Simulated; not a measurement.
# Al2O2Be2, r2SCAN: a self-consistent calculation at fixed positions

Program: an electronic-structure code (development build), plane waves with its own PAW datasets. The cell is a known structure type with other elements put in, at an estimated volume, with no exact symmetry. It was generated, and needn't be a real material.

## Input

Lengths are in Å, energies in eV and positions fractional. Keys for the starting density, mixing and convergence are left out.

```yaml
crystal:
  lattice:
    - [3.10903162, 0.0208445, 0.01546053]
    - [0.02078688, 3.09373003, 0.02387521]
    - [0.03275876, 0.05072552, 6.71684909]
  atoms:
    - { symbol: Al, position: [0.055139, 0.53743, 0.078808] }
    - { symbol: Al, position: [0.473831, 0.039469, 0.907358] }
    - { symbol: O, position: [0.026243, 0.954665, 0.898278] }
    - { symbol: O, position: [0.507382, 0.484382, 0.057992] }
    - { symbol: Be, position: [0.916791, 0.964895, 0.300034] }
    - { symbol: Be, position: [0.516798, 0.47265, 0.693415] }
kpoints:
  mp_grid: { grid: [6, 6, 3], shift: [0.5, 0.5, 0.0] }
magnetization:
  spin_polarized: false
scf:
  occupations: { method: fermi_dirac }
  lower_state_search: "off"
hamiltonian:
  pseudopotentials: { kind: paw }
  xc: r2scan
basis:
  ecutwfc: 500
```

## Result

- Free energy: -2393.5539 eV per cell, -398.9257 eV per atom (its zero depends on the PAW datasets)
- Energy extrapolated to zero smearing: -2393.5088 eV per cell
- Valence electrons: 22
- k-points at the start of the run: 54
- Spin: not polarised

Electrons near each atom are the smooth valence density's integral over a sphere (radii in Å: Al 1.40, O 0.95, Be 1.31). The spheres may overlap, only waves up to 11 Å⁻¹ are summed, and the values aren't ionic charges.

| Atom | Electrons |
|---|---|
| Al 1 | 6.37 |
| Al 2 | 6.63 |
| O 3 | 6.23 |
| O 4 | 6.28 |
| Be 5 | 1.72 |
| Be 6 | 1.79 |

Long-wave Fourier components of the smooth valence density, as its integral over the cell times exp(-iG·r), in electrons:

| h k l | d, Å | Re | Im |
|---|---|---|---|
| 0 0 1 | 6.716 | 12.4 | 1.48 |
| 0 0 2 | 3.358 | 4.23 | 1.39 |
| 1 0 0 | 3.109 | -0.15 | -0.64 |
| 0 1 0 | 3.093 | -0.13 | 0.82 |
| 1 0 1 | 2.832 | 0.05 | 1.84 |
| 0 1 1 | 2.826 | -1.20 | 4.41 |
| 1 0 -1 | 2.811 | -1.12 | -3.31 |
| 0 1 -1 | 2.793 | -0.16 | -3.20 |
| 0 1 2 | 2.292 | -2.90 | 5.92 |
| 1 0 2 | 2.292 | -0.98 | 5.62 |
| 1 0 -2 | 2.270 | -2.39 | -5.87 |
| 0 1 -2 | 2.258 | -0.58 | -5.58 |
| 0 0 3 | 2.239 | 0.40 | 0.20 |
| 1 1 0 | 2.207 | 7.41 | 0.80 |

This state isn't known to be the ground state.
